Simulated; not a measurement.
# Zn2P2Ca, a composed functional: a self-consistent calculation at fixed positions

Program: an electronic-structure code (development build), plane waves with its own PAW datasets. The cell is strained, with displaced atoms. It was generated, and needn't be a real material.

## Input

Lengths are in Å, energies in eV and positions fractional. Keys for the starting density, mixing and convergence are left out.

```yaml
crystal:
  lattice:
    - [2.015645, 3.513005, 0.030497]
    - [-1.960411, 3.481115, 0.033576]
    - [-0.005211, 0.062625, 6.888356]
  atoms:
    - { symbol: Zn, position: [0.333329, 0.374551, 0.64543] }
    - { symbol: Zn, position: [0.610565, 0.737041, 0.34455] }
    - { symbol: P, position: [0.376254, 0.298469, 0.267809] }
    - { symbol: P, position: [0.701075, 0.652619, 0.718506] }
    - { symbol: Ca, position: [0.983439, 0.994313, 0.970329] }
kpoints:
  mp_grid: { grid: [5, 5, 3], shift: [0.5, 0.0, 0.5] }
magnetization:
  spin_polarized: false
scf:
  occupations: { method: gaussian, width: 0.0391 }
  lower_state_search: "off"
hamiltonian:
  pseudopotentials: { kind: paw }
  xc: { exchange: b88, correlation: vwn5 }
basis:
  ecutwfc: 420
```

## Result

- Free energy: -10117.9357 eV per cell, -2023.5871 eV per atom (its zero depends on the PAW datasets)
- Energy extrapolated to zero smearing: -10117.9357 eV per cell
- Valence electrons: 44
- k-points at the start of the run: 38
- Spin: not polarised

Electrons near each atom are the smooth valence density's integral over a sphere (radii in Å: Zn 1.40, P 1.39, Ca 1.40). The spheres may overlap, only waves up to 11 Å⁻¹ are summed, and the values aren't ionic charges.

| Atom | Electrons |
|---|---|
| Zn 1 | 11.48 |
| Zn 2 | 11.61 |
| P 3 | 4.94 |
| P 4 | 4.82 |
| Ca 5 | 8.49 |

Long-wave Fourier components of the smooth valence density, as its integral over the cell times exp(-iG·r), in electrons:

| h k l | d, Å | Re | Im |
|---|---|---|---|
| 0 0 1 | 6.888 | -5.73 | 1.10 |
| 1 1 0 | 3.496 | -4.07 | 2.49 |
| 1 0 0 | 3.480 | -7.78 | -0.72 |
| 0 0 2 | 3.444 | -4.55 | 1.56 |
| 0 1 0 | 3.433 | -3.00 | 2.44 |
| 1 1 1 | 3.141 | 1.04 | 2.88 |
| 1 0 1 | 3.116 | 19.3 | 5.85 |
| 1 0 -1 | 3.097 | 5.18 | -2.09 |
| 1 1 -1 | 3.095 | 19.2 | -3.31 |
| 0 1 1 | 3.085 | 18.3 | -4.66 |
| 0 1 -1 | 3.059 | 1.60 | 2.73 |
| 1 1 2 | 2.476 | 19.6 | 0.64 |
| 1 0 2 | 2.457 | -1.86 | 0.02 |
| 0 1 2 | 2.444 | -4.80 | 5.33 |

This state isn't known to be the ground state.
